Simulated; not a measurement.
# DyAg2In, PBE: a self-consistent calculation at fixed positions

Program: an electronic-structure code (development build), plane waves with its own PAW datasets. The cell is strained, with displaced atoms. It was generated, and needn't be a real material.

## Input

Lengths are in Å, energies in eV and positions fractional. Keys for the starting density, mixing and convergence are left out.

```yaml
crystal:
  lattice:
    - [-0.0004, 3.530076, 3.520921]
    - [3.533796, 0.001663, 3.518859]
    - [3.525554, 3.519771, 0.009905]
  atoms:
    - { symbol: Dy, position: [0.077104, 0.011593, 0.945615] }
    - { symbol: Ag, position: [0.208731, 0.24112, 0.296767] }
    - { symbol: Ag, position: [0.81027, 0.730116, 0.753841] }
    - { symbol: In, position: [0.506941, 0.424805, 0.502697] }
kpoints:
  mp_grid: { grid: [5, 5, 5], shift: [0.5, 0.5, 0.5] }
magnetization:
  spin_polarized: false
scf:
  occupations: { method: fermi_dirac }
  lower_state_search: "off"
hamiltonian:
  pseudopotentials: { kind: paw }
  xc: pbe
basis:
  ecutwfc: 420
```

## Result

- Free energy: -31381.4008 eV per cell, -7845.3502 eV per atom (its zero depends on the PAW datasets)
- Energy extrapolated to zero smearing: -31380.9913 eV per cell
- Valence electrons: 71
- k-points at the start of the run: 63
- Spin: not polarised

Electrons near each atom are the smooth valence density's integral over a sphere (radii in Å: Dy 1.40, Ag 1.40, In 1.40). The spheres may overlap, only waves up to 11 Å⁻¹ are summed, and the values aren't ionic charges.

| Atom | Electrons |
|---|---|
| Dy 1 | 17.98 |
| Ag 2 | 18.15 |
| Ag 3 | 18.12 |
| In 4 | 11.51 |

Long-wave Fourier components of the smooth valence density, as its integral over the cell times exp(-iG·r), in electrons:

| h k l | d, Å | Re | Im |
|---|---|---|---|
| 1 0 0 | 4.073 | 13.4 | -7.22 |
| 1 1 1 | 4.072 | 1.69 | -6.46 |
| 0 1 0 | 4.070 | 5.66 | -5.50 |
| 0 0 1 | 4.057 | 0.81 | 5.90 |
| 0 1 1 | 3.530 | -6.29 | 9.43 |
| 1 0 1 | 3.524 | -4.41 | 3.47 |
| 1 1 0 | 3.515 | -7.19 | -4.70 |
| 1 -1 0 | 2.497 | 35.5 | -10.5 |
| 1 2 1 | 2.494 | 35.8 | 0.90 |
| 2 1 1 | 2.493 | 33.0 | -8.40 |
| 1 1 2 | 2.491 | 37.2 | -2.34 |
| 1 0 -1 | 2.488 | 32.8 | -6.27 |
| 0 1 -1 | 2.484 | 36.1 | 3.81 |
| 0 2 1 | 2.130 | 9.81 | -2.21 |

This state isn't known to be the ground state.
